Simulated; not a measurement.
# Eu2Zn2As2, r2SCAN: a self-consistent calculation at fixed positions

Program: an electronic-structure code (development build), plane waves with its own PAW datasets. The cell is a known structure type with other elements put in, at an estimated volume. It was generated, and needn't be a real material.

## Input

Lengths are in Å, energies in eV and positions fractional. Keys for the starting density, mixing and convergence are left out.

```yaml
crystal:
  lattice:
    - [4.113123, 0.0, 0.0]
    - [-2.056561, 3.562071, 0.0]
    - [0.0, 0.0, 9.951229]
  atoms:
    - { symbol: Eu, position: [0.0, 0.0, 0.0] }
    - { symbol: Eu, position: [0.0, 0.0, 0.5] }
    - { symbol: Zn, position: [0.3333, 0.6667, 0.75] }
    - { symbol: Zn, position: [0.6666, 0.3333, 0.25] }
    - { symbol: As, position: [0.3333, 0.6667, 0.25] }
    - { symbol: As, position: [0.6666, 0.3333, 0.75] }
kpoints:
  mp_grid: { grid: [5, 5, 2], shift: [0.0, 0.0, 0.0] }
magnetization:
  spin_polarized: false
scf:
  occupations: { method: fermi_dirac }
  lower_state_search: standard
hamiltonian:
  pseudopotentials: { kind: paw }
  xc: r2scan
basis:
  ecutwfc: 500
```

## Result

- Free energy: -33930.3687 eV per cell, -5655.0614 eV per atom (its zero depends on the PAW datasets)
- Energy extrapolated to zero smearing: -33930.2280 eV per cell
- Valence electrons: 88
- k-points at the start of the run: 26 (the crystal's symmetry wasn't imposed)
- Spin: not polarised

Electrons near each atom are the smooth valence density's integral over a sphere (radii in Å: Eu 1.40, Zn 1.40, As 1.40). The spheres may overlap, only waves up to 11 Å⁻¹ are summed, and the values aren't ionic charges.

| Atom | Electrons |
|---|---|
| Eu 1 | 14.65 |
| Eu 2 | 14.65 |
| Zn 3 | 11.51 |
| Zn 4 | 11.51 |
| As 5 | 14.19 |
| As 6 | 14.19 |

Long-wave Fourier components of the smooth valence density, as its integral over the cell times exp(-iG·r), in electrons:

| h k l | d, Å | Re | Im |
|---|---|---|---|
| 0 0 2 | 4.976 | -19.6 | 0.00 |
| 0 1 0 | 3.562 | 1.51 | 0.00 |
| 1 0 0 | 3.562 | 1.50 | -0.01 |
| 1 -1 0 | 3.562 | 1.50 | -0.01 |
| 0 1 1 | 3.354 | 3.21 | 0.00 |
| 0 1 -1 | 3.354 | -3.21 | 0.00 |
| 1 0 1 | 3.354 | -3.21 | 0.00 |
| 1 0 -1 | 3.354 | 3.21 | 0.00 |
| 1 -1 1 | 3.354 | 3.21 | 0.00 |
| 1 -1 -1 | 3.354 | -3.21 | 0.00 |
| 0 1 2 | 2.896 | 36.8 | 0.00 |
| 0 1 -2 | 2.896 | 36.8 | 0.00 |
| 1 0 2 | 2.896 | 36.8 | 0.01 |
| 1 0 -2 | 2.896 | 36.8 | 0.01 |

This state isn't known to be the ground state.
